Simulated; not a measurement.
# Rb3Er, r2SCAN: a self-consistent calculation at fixed positions

Program: an electronic-structure code (development build), plane waves with its own PAW datasets. The cell is a known structure type with other elements put in, at an estimated volume. It was generated, and needn't be a real material.

## Input

Lengths are in Å, energies in eV and positions fractional. Keys for the starting density, mixing and convergence are left out.

```yaml
crystal:
  lattice:
    - [5.250348, 0.0, 0.0]
    - [0.0, 5.250348, 0.0]
    - [0.0, 0.0, 5.250348]
  atoms:
    - { symbol: Rb, position: [0.0, 0.5, 0.5] }
    - { symbol: Rb, position: [0.5, 0.0, 0.5] }
    - { symbol: Rb, position: [0.5, 0.5, 0.0] }
    - { symbol: Er, position: [0.0, 0.0, 0.0] }
kpoints:
  mp_grid: { grid: [4, 4, 4], shift: [0.0, 0.0, 0.0] }
magnetization:
  spin_polarized: false
scf:
  occupations: { method: fermi_dirac }
  lower_state_search: standard
hamiltonian:
  pseudopotentials: { kind: paw }
  xc: r2scan
basis:
  ecutwfc: 500
```

## Result

- Free energy: -21926.5305 eV per cell, -5481.6326 eV per atom (its zero depends on the PAW datasets)
- Energy extrapolated to zero smearing: -21926.2696 eV per cell
- Valence electrons: 49
- k-points at the start of the run: 36 (the crystal's symmetry wasn't imposed)
- Spin: not polarised

Electrons near each atom are the smooth valence density's integral over a sphere (radii in Å: Rb 1.40, Er 1.40). The spheres may overlap, only waves up to 11 Å⁻¹ are summed, and the values aren't ionic charges.

| Atom | Electrons |
|---|---|
| Rb 1 | 7.55 |
| Rb 2 | 7.55 |
| Rb 3 | 7.55 |
| Er 4 | 20.01 |

Long-wave Fourier components of the smooth valence density, as its integral over the cell times exp(-iG·r), in electrons:

| h k l | d, Å | Re | Im |
|---|---|---|---|
| 0 0 1 | 5.250 | 12.1 | 0.00 |
| 0 1 0 | 5.250 | 12.1 | 0.00 |
| 1 0 0 | 5.250 | 12.1 | 0.00 |
| 0 1 1 | 3.713 | 11.1 | 0.00 |
| 0 1 -1 | 3.713 | 11.1 | 0.00 |
| 1 0 1 | 3.713 | 11.1 | 0.00 |
| 1 0 -1 | 3.713 | 11.1 | 0.00 |
| 1 1 0 | 3.713 | 11.1 | 0.00 |
| 1 -1 0 | 3.713 | 11.1 | 0.00 |
| 1 1 1 | 3.031 | 27.0 | 0.00 |
| 1 1 -1 | 3.031 | 27.0 | 0.00 |
| 1 -1 1 | 3.031 | 27.0 | 0.00 |
| 1 -1 -1 | 3.031 | 27.0 | 0.00 |
| 0 0 2 | 2.625 | 23.8 | 0.00 |

This state isn't known to be the ground state.
